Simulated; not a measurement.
# PrTl, r2SCAN: a self-consistent calculation at fixed positions

Program: an electronic-structure code (development build), plane waves with its own PAW datasets. The cell is disordered. It was generated, and needn't be a real material.

## Input

Lengths are in Å, energies in eV and positions fractional. Keys for the starting density, mixing and convergence are left out.

```yaml
crystal:
  lattice:
    - [3.747912, -0.13505, -0.949358]
    - [-0.098001, 4.22788, 0.291722]
    - [-0.135081, -0.175776, 4.713009]
  atoms:
    - { symbol: Pr, position: [0.436414, 0.325044, 0.816121] }
    - { symbol: Tl, position: [0.806202, 0.82414, 0.397345] }
kpoints:
  mp_grid: { grid: [5, 4, 4], shift: [0.0, 0.5, 0.5] }
magnetization:
  spin_polarized: false
scf:
  occupations: { method: fermi_dirac }
  lower_state_search: standard
hamiltonian:
  pseudopotentials: { kind: paw }
  xc: r2scan
basis:
  ecutwfc: 500
```

## Result

- Free energy: -18406.1222 eV per cell, -9203.0611 eV per atom (its zero depends on the PAW datasets)
- Energy extrapolated to zero smearing: -18405.9277 eV per cell
- Valence electrons: 26
- k-points at the start of the run: 40
- Spin: not polarised

Electrons near each atom are the smooth valence density's integral over a sphere (radii in Å: Pr 1.40, Tl 1.40). The spheres may overlap, only waves up to 11 Å⁻¹ are summed, and the values aren't ionic charges.

| Atom | Electrons |
|---|---|
| Pr 1 | 10.32 |
| Tl 2 | 11.33 |

Long-wave Fourier components of the smooth valence density, as its integral over the cell times exp(-iG·r), in electrons:

| h k l | d, Å | Re | Im |
|---|---|---|---|
| 0 0 1 | 4.540 | -4.31 | 2.00 |
| 0 1 0 | 4.227 | 0.53 | 1.16 |
| 1 0 0 | 3.715 | -3.65 | 5.23 |
| 1 0 -1 | 3.353 | -11.2 | 0.18 |
| 0 1 1 | 3.114 | 5.02 | -11.5 |
| 0 1 -1 | 3.075 | -12.0 | -2.75 |
| 1 -1 0 | 2.889 | 10.6 | -2.72 |
| 1 -1 -1 | 2.722 | -6.64 | -1.60 |
| 1 1 0 | 2.701 | -3.75 | 9.22 |
| 1 0 1 | 2.557 | 1.51 | -9.74 |
| 1 1 -1 | 2.541 | 4.73 | -4.03 |
| 0 0 2 | 2.270 | -1.07 | 7.00 |
| 1 -1 1 | 2.227 | -0.22 | -1.63 |
| 1 0 -2 | 2.223 | 5.64 | 2.86 |

This state isn't known to be the ground state.
